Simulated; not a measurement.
# Tl2Zn2, PBE: a self-consistent calculation at fixed positions

Program: an electronic-structure code (development build), plane waves with its own PAW datasets. The cell is a known structure type with other elements put in, at an estimated volume. It was generated, and needn't be a real material.

## Input

Lengths are in Å, energies in eV and positions fractional. Keys for the starting density, mixing and convergence are left out.

```yaml
crystal:
  lattice:
    - [2.258109, 3.911157, 0.0]
    - [-2.258109, 3.911157, 0.0]
    - [0.0, 0.0, 7.280624]
  atoms:
    - { symbol: Tl, position: [0.3333, 0.3334, 0.382] }
    - { symbol: Tl, position: [0.6666, 0.6667, 0.882] }
    - { symbol: Zn, position: [0.3333, 0.3334, 0.0] }
    - { symbol: Zn, position: [0.6666, 0.6667, 0.5] }
kpoints:
  mp_grid: { grid: [5, 5, 3], shift: [0.0, 0.0, 0.5] }
magnetization:
  spin_polarized: false
scf:
  occupations: { method: gaussian, width: 0.0386 }
  lower_state_search: "off"
hamiltonian:
  pseudopotentials: { kind: paw }
  xc: pbe
basis:
  ecutwfc: 420
```

## Result

- Free energy: -29524.7122 eV per cell, -7381.1780 eV per atom (its zero depends on the PAW datasets)
- Energy extrapolated to zero smearing: -29524.7104 eV per cell
- Valence electrons: 50
- k-points at the start of the run: 18
- Spin: not polarised

Electrons near each atom are the smooth valence density's integral over a sphere (radii in Å: Tl 1.40, Zn 1.40). The spheres may overlap, only waves up to 11 Å⁻¹ are summed, and the values aren't ionic charges.

| Atom | Electrons |
|---|---|
| Tl 1 | 11.29 |
| Tl 2 | 11.29 |
| Zn 3 | 11.09 |
| Zn 4 | 11.09 |

Long-wave Fourier components of the smooth valence density, as its integral over the cell times exp(-iG·r), in electrons:

| h k l | d, Å | Re | Im |
|---|---|---|---|
| 0 1 0 | 3.911 | -18.2 | 0.01 |
| 1 0 0 | 3.911 | -18.2 | -0.01 |
| 1 1 0 | 3.911 | -18.2 | 0.00 |
| 0 0 2 | 3.640 | 19.9 | 16.4 |
| 0 1 1 | 3.446 | -9.18 | -5.55 |
| 0 1 -1 | 3.446 | 9.18 | -5.56 |
| 1 0 1 | 3.446 | -9.18 | -5.56 |
| 1 0 -1 | 3.446 | 9.18 | -5.55 |
| 1 1 1 | 3.446 | 9.18 | 5.56 |
| 1 1 -1 | 3.446 | -9.18 | 5.56 |
| 0 1 2 | 2.665 | -8.37 | -5.97 |
| 0 1 -2 | 2.665 | -8.37 | 5.98 |
| 1 0 2 | 2.665 | -8.37 | -5.98 |
| 1 0 -2 | 2.665 | -8.37 | 5.97 |

This state isn't known to be the ground state.
